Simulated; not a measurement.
# HoBaFe2O5, PBE: a self-consistent calculation at fixed positions

Program: an electronic-structure code (development build), plane waves with its own PAW datasets. The cell is strained, with displaced atoms. It was generated, and needn't be a real material.

## Input

Lengths are in Å, energies in eV and positions fractional. Keys for the starting density, mixing and convergence are left out.

```yaml
crystal:
  lattice:
    - [3.984512, 0.070351, 0.018053]
    - [0.070096, 3.903034, 0.004549]
    - [0.034711, 0.008778, 7.553951]
  atoms:
    - { symbol: Ho, position: [0.02552, 0.987149, 0.498717], spin: 4.0 }
    - { symbol: Ba, position: [0.001109, 0.008949, 0.001821] }
    - { symbol: Fe, position: [0.520294, 0.502264, 0.27073], spin: 4.0 }
    - { symbol: Fe, position: [0.500129, 0.512811, 0.732031], spin: 4.0 }
    - { symbol: O, position: [0.507011, 0.491158, 0.998062] }
    - { symbol: O, position: [0.505343, 0.003919, 0.322728] }
    - { symbol: O, position: [0.473349, 0.997918, 0.679293] }
    - { symbol: O, position: [0.012024, 0.492154, 0.30888] }
    - { symbol: O, position: [0.993976, 0.506558, 0.692721] }
kpoints:
  mp_grid: { grid: [5, 5, 3], shift: [0.0, 0.5, 0.5] }
magnetization:
  spin_polarized: true
scf:
  occupations: { method: fermi_dirac }
hamiltonian:
  pseudopotentials: { kind: paw }
  xc: pbe
total_charge: -1
basis:
  ecutwfc: 420
```

## Result

- Free energy: -29060.4928 eV per cell, -3228.9436 eV per atom (its zero depends on the PAW datasets)
- Energy extrapolated to zero smearing: -29060.3934 eV per cell
- Valence electrons: 94
- k-points at the start of the run: 38
- Spin: collinear
- Total spin moment of the cell: about 11.1 μB

Electrons near each atom are the smooth valence density's integral over a sphere (radii in Å: Ho 1.40, Ba 1.40, Fe 1.40, O 0.95). The spheres may overlap, only waves up to 11 Å⁻¹ are summed, and the values aren't ionic charges. The spin moments are the program's own, from other spheres that don't overlap.

| Atom | Electrons | Spin moment, μB |
|---|---|---|
| Ho 1 | 19.03 | 3.63 |
| Ba 2 | 7.45 | -0.01 |
| Fe 3 | 16.02 | 2.97 |
| Fe 4 | 16.06 | 2.97 |
| O 5 | 5.68 | 0.20 |
| O 6 | 5.73 | 0.14 |
| O 7 | 5.73 | 0.15 |
| O 8 | 5.71 | 0.13 |
| O 9 | 5.71 | 0.14 |

Long-wave Fourier components of the smooth valence density, as its integral over the cell times exp(-iG·r), in electrons:

| h k l | d, Å | Re | Im |
|---|---|---|---|
| 0 0 1 | 7.554 | -18.1 | -0.09 |
| 1 0 0 | 3.982 | -10.0 | -1.59 |
| 0 1 0 | 3.901 | -10.0 | 1.81 |
| 0 0 2 | 3.777 | -12.9 | 0.84 |
| 1 0 1 | 3.536 | -9.62 | 2.44 |
| 1 0 -1 | 3.510 | -13.4 | 3.00 |
| 0 1 1 | 3.469 | -14.5 | -2.01 |
| 0 1 -1 | 3.463 | -11.8 | -1.61 |
| 1 1 0 | 2.838 | 24.9 | -4.04 |
| 1 0 2 | 2.753 | 30.3 | -3.08 |
| 1 -1 0 | 2.739 | 23.9 | -4.10 |
| 1 0 -2 | 2.728 | 31.4 | -2.35 |
| 0 1 2 | 2.716 | 33.4 | -0.64 |
| 0 1 -2 | 2.711 | 32.3 | 0.02 |

This state isn't known to be the ground state. An open f shell has many self-consistent states, and a run often ends in a higher one.
